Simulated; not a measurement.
# S8Pd2P2Na2, PBE: a self-consistent calculation at fixed positions

Program: an electronic-structure code (development build), plane waves with its own PAW datasets. The cell is a slab in vacuum. It was generated, and needn't be a real material.

## Input

Lengths are in Å, energies in eV and positions fractional. Keys for the starting density, mixing and convergence are left out.

```yaml
crystal:
  lattice:
    - [7.290724, 0.0, 0.0]
    - [3.718762, -7.165863, 0.0]
    - [0.0, 0.0, 23.74567649]
  atoms:
    - { symbol: S, position: [0.288291, 0.147044, 0.39902112] }
    - { symbol: S, position: [0.382541, 0.408911, 0.53035031] }
    - { symbol: S, position: [0.918592, 0.308473, 0.4739842] }
    - { symbol: S, position: [0.591875, 0.591721, 0.60366192] }
    - { symbol: S, position: [0.147009, 0.849722, 0.44703894] }
    - { symbol: S, position: [0.840054, 0.108706, 0.58960929] }
    - { symbol: S, position: [0.401575, 0.990064, 0.52884245] }
    - { symbol: S, position: [0.650182, 0.763008, 0.39643541] }
    - { symbol: Pd, position: [0.962848, 0.457864, 0.39633808] }
    - { symbol: Pd, position: [0.371134, 0.73222, 0.53362213] }
    - { symbol: P, position: [0.176837, 0.075831, 0.4579131] }
    - { symbol: P, position: [0.576056, 0.342267, 0.60117036] }
    - { symbol: Na, position: [0.092599, 0.339637, 0.58902689] }
    - { symbol: Na, position: [0.685118, 0.070912, 0.46608029] }
kpoints:
  mp_grid: { grid: [3, 3, 1], shift: [0.5, 0.0, 0.0] }
magnetization:
  spin_polarized: false
scf:
  occupations: { method: fermi_dirac }
hamiltonian:
  pseudopotentials: { kind: paw }
  xc: pbe
basis:
  ecutwfc: 420
efield:
  axis: 3
  dipole_correction: true
```

## Result

- Free energy: -25648.7140 eV per cell, -1832.0510 eV per atom (its zero depends on the PAW datasets)
- Energy extrapolated to zero smearing: -25648.5495 eV per cell
- Valence electrons: 112
- k-points at the start of the run: 5
- Spin: not polarised

Electrons near each atom are the smooth valence density's integral over a sphere (radii in Å: S 1.32, Pd 1.40, P 1.39, Na 1.40). The spheres may overlap, only waves up to 11 Å⁻¹ are summed, and the values aren't ionic charges.

| Atom | Electrons |
|---|---|
| S 1 | 5.66 |
| S 2 | 5.36 |
| S 3 | 5.54 |
| S 4 | 5.50 |
| S 5 | 5.50 |
| S 6 | 5.37 |
| S 7 | 5.45 |
| S 8 | 5.00 |
| Pd 9 | 17.13 |
| Pd 10 | 17.46 |
| P 11 | 6.07 |
| P 12 | 5.16 |
| Na 13 | 8.16 |
| Na 14 | 8.19 |

Long-wave Fourier components of the smooth valence density, as the integral over the cell of the density times exp(-iG·r), in electrons:

| h k l | d, Å | Re | Im |
|---|---|---|---|
| 0 0 1 | 23.746 | -98.9 | -3.70 |
| 0 0 2 | 11.873 | 65.3 | 4.86 |
| 0 0 3 | 7.915 | -25.0 | -2.37 |
| 0 1 0 | 7.166 | -7.95 | -6.06 |
| 0 1 1 | 6.860 | 4.74 | 4.11 |
| 0 1 -1 | 6.860 | 4.23 | 4.15 |
| 1 1 0 | 6.525 | -3.89 | -25.7 |
| 1 0 0 | 6.471 | 0.13 | -8.14 |
| 1 1 1 | 6.292 | -2.74 | 38.1 |
| 1 1 -1 | 6.292 | 3.86 | 5.58 |
| 1 0 1 | 6.244 | 4.47 | -2.62 |
| 1 0 -1 | 6.244 | -0.76 | 20.9 |
| 0 1 2 | 6.135 | 4.66 | 1.92 |
| 0 1 -2 | 6.135 | 3.64 | -0.24 |

This state isn't known to be the ground state.
